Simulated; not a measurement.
# Ca2Pd6O8F, a composed functional: a self-consistent calculation at fixed positions

Program: an electronic-structure code (development build), plane waves with its own PAW datasets. The cell is a crystal's, with a point defect. It was generated, and needn't be a real material.

## Input

Lengths are in Å, energies in eV and positions fractional. Keys for the starting density, mixing and convergence are left out.

```yaml
crystal:
  lattice:
    - [5.748417, 0.134458, 0.08922]
    - [0.134458, 5.703242, -0.016666]
    - [0.08922, -0.016666, 5.623742]
  atoms:
    - { symbol: Ca, position: [0.002317, 0.980357, 0.013223] }
    - { symbol: Ca, position: [0.501525, 0.502458, 0.480237] }
    - { symbol: Pd, position: [0.237641, 0.000545, 0.527245], spin: 1.0 }
    - { symbol: Pd, position: [0.458192, 0.745233, 0.972299], spin: 1.0 }
    - { symbol: Pd, position: [0.783199, 0.020939, 0.500879], spin: 1.0 }
    - { symbol: Pd, position: [0.47746, 0.263048, 0.000802], spin: 1.0 }
    - { symbol: Pd, position: [0.002161, 0.46608, 0.743108], spin: 1.0 }
    - { symbol: Pd, position: [0.994797, 0.535724, 0.251573], spin: 1.0 }
    - { symbol: O, position: [0.250725, 0.256936, 0.217607] }
    - { symbol: O, position: [0.256999, 0.734951, 0.772751] }
    - { symbol: O, position: [0.760528, 0.744297, 0.290528] }
    - { symbol: O, position: [0.732715, 0.24546, 0.762226] }
    - { symbol: O, position: [0.766088, 0.739536, 0.774628] }
    - { symbol: O, position: [0.746841, 0.256733, 0.244241] }
    - { symbol: O, position: [0.275674, 0.267991, 0.772012] }
    - { symbol: O, position: [0.248821, 0.774912, 0.263499] }
    - { symbol: F, position: [0.716699, 0.500382, 0.903465] }
kpoints:
  mp_grid: { grid: [3, 3, 3], shift: [0.5, 0.5, 0.5] }
magnetization:
  spin_polarized: true
scf:
  occupations: { method: fermi_dirac }
hamiltonian:
  pseudopotentials: { kind: paw }
  xc:
    exchange: { pbe: { weight: 1.0, kappa: 0.895, mu: 0.2081 } }
    correlation: pbe
basis:
  ecutwfc: 420
```

## Result

- Free energy: -50747.2180 eV per cell, -2985.1305 eV per atom (its zero depends on the PAW datasets)
- Energy extrapolated to zero smearing: -50747.1047 eV per cell
- Valence electrons: 183
- k-points at the start of the run: 14
- Spin: collinear, with every site's spin moment under 0.01 μB

Electrons near each atom are the smooth valence density's integral over a sphere (radii in Å: Ca 1.40, Pd 1.40, O 0.95, F 0.96). The spheres may overlap, only waves up to 11 Å⁻¹ are summed, and the values aren't ionic charges.

| Atom | Electrons |
|---|---|
| Ca 1 | 8.70 |
| Ca 2 | 8.66 |
| Pd 3 | 17.58 |
| Pd 4 | 18.49 |
| Pd 5 | 17.76 |
| Pd 6 | 18.72 |
| Pd 7 | 18.08 |
| Pd 8 | 17.96 |
| O 9 | 5.78 |
| O 10 | 5.96 |
| O 11 | 5.82 |
| O 12 | 5.81 |
| O 13 | 5.71 |
| O 14 | 5.68 |
| O 15 | 5.88 |
| O 16 | 5.74 |
| F 17 | 7.06 |

Long-wave Fourier components of the smooth valence density, as its integral over the cell times exp(-iG·r), in electrons:

| h k l | d, Å | Re | Im |
|---|---|---|---|
| 1 0 0 | 5.742 | 3.04 | 0.01 |
| 0 1 0 | 5.698 | -8.70 | -0.82 |
| 0 0 1 | 5.622 | 6.63 | 7.32 |
| 1 1 0 | 4.143 | -3.24 | -3.52 |
| 1 0 1 | 4.082 | -18.9 | -6.58 |
| 0 1 -1 | 4.016 | -23.2 | 2.17 |
| 0 1 1 | 3.988 | -16.1 | -2.00 |
| 1 0 -1 | 3.955 | -19.0 | 1.01 |
| 1 -1 0 | 3.953 | -9.71 | -9.32 |
| 1 1 1 | 3.364 | 8.40 | -1.85 |
| 1 1 -1 | 3.307 | -10.3 | -2.25 |
| 1 -1 1 | 3.275 | -3.78 | -6.51 |
| 1 -1 -1 | 3.194 | 3.41 | -4.72 |
| 2 0 0 | 2.871 | -6.01 | 11.6 |

This state isn't known to be the ground state.
